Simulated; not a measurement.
# Ta2Se4Pb2Al, a composed functional: a self-consistent calculation at fixed positions

Program: an electronic-structure code (development build), plane waves with its own PAW datasets. The cell is a crystal's, with a point defect. It was generated, and needn't be a real material.

## Input

Lengths are in Å, energies in eV and positions fractional. Keys for the starting density, mixing and convergence are left out.

```yaml
crystal:
  lattice:
    - [5.313423, 3.067094, 0.000637]
    - [-1.772312, 3.069123, 0.000361]
    - [3.543242, 0.000334, 9.631295]
  atoms:
    - { symbol: Ta, position: [0.41847, 0.212564, 0.500046] }
    - { symbol: Ta, position: [0.919611, 0.816277, 0.493729] }
    - { symbol: Se, position: [0.382458, 0.619643, 0.303502] }
    - { symbol: Se, position: [0.822019, 0.173054, 0.347473] }
    - { symbol: Se, position: [0.154514, 0.781855, 0.67814] }
    - { symbol: Se, position: [0.632364, 0.294739, 0.711805] }
    - { symbol: Pb, position: [0.00429, 0.955977, 0.012126] }
    - { symbol: Pb, position: [0.494971, 0.591523, 0.020185] }
    - { symbol: Al, position: [0.736702, 0.49629, 0.173745] }
kpoints:
  mp_grid: { grid: [3, 5, 2], shift: [0.0, 0.0, 0.5] }
magnetization:
  spin_polarized: false
scf:
  occupations: { method: gaussian, width: 0.0642 }
  lower_state_search: "off"
hamiltonian:
  pseudopotentials: { kind: paw }
  xc: { exchange: { rpw86: 0.51, b88: 0.49 }, correlation: lda }
total_charge: 1
basis:
  ecutwfc: 420
```

## Result

- Free energy: -66966.4722 eV per cell, -7440.7191 eV per atom (its zero depends on the PAW datasets)
- Energy extrapolated to zero smearing: -66966.4657 eV per cell
- Valence electrons: 120
- k-points at the start of the run: 15
- Spin: not polarised

Electrons near each atom are the smooth valence density's integral over a sphere (radii in Å: Ta 1.40, Se 1.40, Pb 1.40, Al 1.40). The spheres may overlap, only waves up to 11 Å⁻¹ are summed, and the values aren't ionic charges.

| Atom | Electrons |
|---|---|
| Ta 1 | 11.04 |
| Ta 2 | 11.08 |
| Se 3 | 15.36 |
| Se 4 | 15.56 |
| Se 5 | 15.05 |
| Se 6 | 14.93 |
| Pb 7 | 12.10 |
| Pb 8 | 12.06 |
| Al 9 | 2.63 |

Long-wave Fourier components of the smooth valence density, as its integral over the cell times exp(-iG·r), in electrons:

| h k l | d, Å | Re | Im |
|---|---|---|---|
| 0 0 1 | 9.631 | -21.2 | -3.57 |
| 1 0 1 | 5.846 | 2.29 | 1.84 |
| 1 0 0 | 5.845 | -6.00 | 3.16 |
| 0 0 2 | 4.816 | 3.48 | -0.67 |
| 1 0 2 | 4.436 | 0.30 | -1.09 |
| 1 0 -1 | 4.435 | -4.19 | -4.18 |
| 0 1 0 | 3.486 | 1.03 | 4.31 |
| 0 1 -1 | 3.486 | -5.45 | 4.89 |
| 1 0 3 | 3.263 | 10.9 | -2.35 |
| 1 0 -2 | 3.262 | 16.2 | 0.87 |
| 0 0 3 | 3.210 | 40.0 | -13.6 |
| 0 1 1 | 3.103 | -3.61 | 10.8 |
| 0 1 -2 | 3.103 | 2.65 | 5.09 |
| 1 -1 1 | 3.069 | 48.3 | -0.55 |

This state isn't known to be the ground state.
